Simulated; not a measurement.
# Li2S2H2, PBE: a self-consistent calculation at fixed positions

Program: an electronic-structure code (development build), plane waves with its own PAW datasets. The cell is disordered. It was generated, and needn't be a real material.

## Input

Lengths are in Å, energies in eV and positions fractional. Keys for the starting density, mixing and convergence are left out.

```yaml
crystal:
  lattice:
    - [4.090097, 0.03314, -0.061581]
    - [-0.082644, 4.760171, -0.797658]
    - [-0.186165, -0.121982, 5.12628]
  atoms:
    - { symbol: Li, position: [0.72055, 0.726435, 0.579588] }
    - { symbol: Li, position: [0.247055, 0.513325, 0.9266] }
    - { symbol: S, position: [0.085674, 0.226206, 0.40134] }
    - { symbol: S, position: [0.563083, 0.051748, 0.076573] }
    - { symbol: H, position: [0.791679, 0.462567, 0.162419] }
    - { symbol: H, position: [0.931088, 0.80009, 0.200082] }
kpoints:
  mp_grid: { grid: [5, 4, 4], shift: [0.0, 0.0, 0.0] }
magnetization:
  spin_polarized: false
scf:
  occupations: { method: fermi_dirac }
  lower_state_search: "off"
hamiltonian:
  pseudopotentials: { kind: paw }
  xc: pbe
basis:
  ecutwfc: 420
```

## Result

- Free energy: -2243.4081 eV per cell, -373.9013 eV per atom (its zero depends on the PAW datasets)
- Energy extrapolated to zero smearing: -2243.3453 eV per cell
- Valence electrons: 20
- k-points at the start of the run: 42
- Spin: not polarised

Electrons near each atom are the smooth valence density's integral over a sphere (radii in Å: Li 1.40, S 1.32, H 0.66). The spheres may overlap, only waves up to 11 Å⁻¹ are summed, and the values aren't ionic charges.

| Atom | Electrons |
|---|---|
| Li 1 | 2.33 |
| Li 2 | 2.42 |
| S 3 | 5.04 |
| S 4 | 5.05 |
| H 5 | 0.49 |
| H 6 | 0.50 |

Long-wave Fourier components of the smooth valence density, as its integral over the cell times exp(-iG·r), in electrons:

| h k l | d, Å | Re | Im |
|---|---|---|---|
| 0 0 1 | 5.032 | 1.09 | -4.09 |
| 0 1 0 | 4.741 | 1.65 | -2.71 |
| 1 0 0 | 4.085 | 0.35 | 0.51 |
| 0 1 -1 | 3.830 | 3.75 | 2.92 |
| 1 0 -1 | 3.258 | -4.36 | 0.51 |
| 0 1 1 | 3.166 | -2.05 | -1.79 |
| 1 -1 0 | 3.120 | 0.72 | 3.16 |
| 1 0 1 | 3.091 | -3.16 | -1.78 |
| 1 1 0 | 3.069 | -4.78 | 0.53 |
| 1 1 -1 | 2.833 | 1.68 | 4.29 |
| 1 -1 1 | 2.756 | -5.36 | 0.66 |
| 1 -1 -1 | 2.558 | -3.53 | -0.72 |
| 0 0 2 | 2.516 | 2.82 | -0.60 |
| 1 1 1 | 2.450 | 0.03 | 4.34 |

This state isn't known to be the ground state.
